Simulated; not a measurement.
# Al2C6, revPBE0: a self-consistent calculation at fixed positions

Program: an electronic-structure code (development build), plane waves with its own PAW datasets. The cell is a known structure type with other elements put in, at an estimated volume. It was generated, and needn't be a real material.

## Input

Lengths are in Å, energies in eV and positions fractional. Keys for the starting density, mixing and convergence are left out.

```yaml
crystal:
  lattice:
    - [4.35942, 0.0, 0.0]
    - [-2.17971, 3.775369, 0.0]
    - [-2.17971, 1.258456, 3.865415]
  atoms:
    - { symbol: Al, position: [0.0, 0.0, 0.0] }
    - { symbol: Al, position: [0.5, 0.5, 0.5] }
    - { symbol: C, position: [0.88, 0.75, 0.75] }
    - { symbol: C, position: [0.25, 0.38, 0.75] }
    - { symbol: C, position: [0.62, 0.12, 0.75] }
    - { symbol: C, position: [0.12, 0.25, 0.25] }
    - { symbol: C, position: [0.75, 0.62, 0.25] }
    - { symbol: C, position: [0.38, 0.88, 0.25] }
kpoints:
  mp_grid: { grid: [3, 3, 3], shift: [0, 0, 0] }
magnetization:
  spin_polarized: false
scf:
  occupations: { method: fermi_dirac }
hamiltonian:
  pseudopotentials: { kind: paw }
  xc: revpbe0
basis:
  ecutwfc: 420
```

## Result

The hybrid ran on the mesh above. Its free energy and density were then corrected to a 5×5×5 mesh, by adding the change that a revPBE run showed between the two meshes.

- Free energy: -2549.2959 eV per cell, -318.6620 eV per atom (its zero depends on the PAW datasets)
- Valence electrons: 30
- k-points at the start of the run: 6
- Spin: not polarised

Electrons near each atom are the smooth valence density's integral over a sphere (radii in Å: Al 1.40, C 1.06). The spheres may overlap, only waves up to 11 Å⁻¹ are summed, and the values aren't ionic charges.

| Atom | Electrons |
|---|---|
| Al 1 | 6.78 |
| Al 2 | 6.78 |
| C 3 | 3.72 |
| C 4 | 3.72 |
| C 5 | 3.72 |
| C 6 | 3.72 |
| C 7 | 3.72 |
| C 8 | 3.72 |

Long-wave Fourier components of the smooth valence density, as its integral over the cell times exp(-iG·r), in electrons:

| h k l | d, Å | Re | Im |
|---|---|---|---|
| 0 1 1 | 3.164 | 3.60 | 0.00 |
| 1 0 -1 | 3.164 | 3.60 | 0.00 |
| 1 -1 0 | 3.164 | 3.60 | 0.00 |
| 1 0 1 | 2.299 | -0.81 | 0.00 |
| 1 -1 -2 | 2.299 | -0.81 | 0.00 |
| 0 1 -1 | 2.299 | -0.81 | 0.00 |
| 2 -1 -1 | 2.180 | -3.86 | 0.00 |
| 1 1 0 | 2.180 | -3.86 | 0.00 |
| 1 -2 -1 | 2.180 | -3.86 | 0.00 |
| 0 0 2 | 1.933 | -6.58 | 0.00 |
| 1 -2 -2 | 1.899 | 4.95 | 0.00 |
| 1 1 1 | 1.899 | -4.95 | 0.00 |
| 2 -1 0 | 1.899 | 4.95 | 0.00 |
| 2 -1 -2 | 1.899 | -4.95 | 0.00 |

This state isn't known to be the ground state.
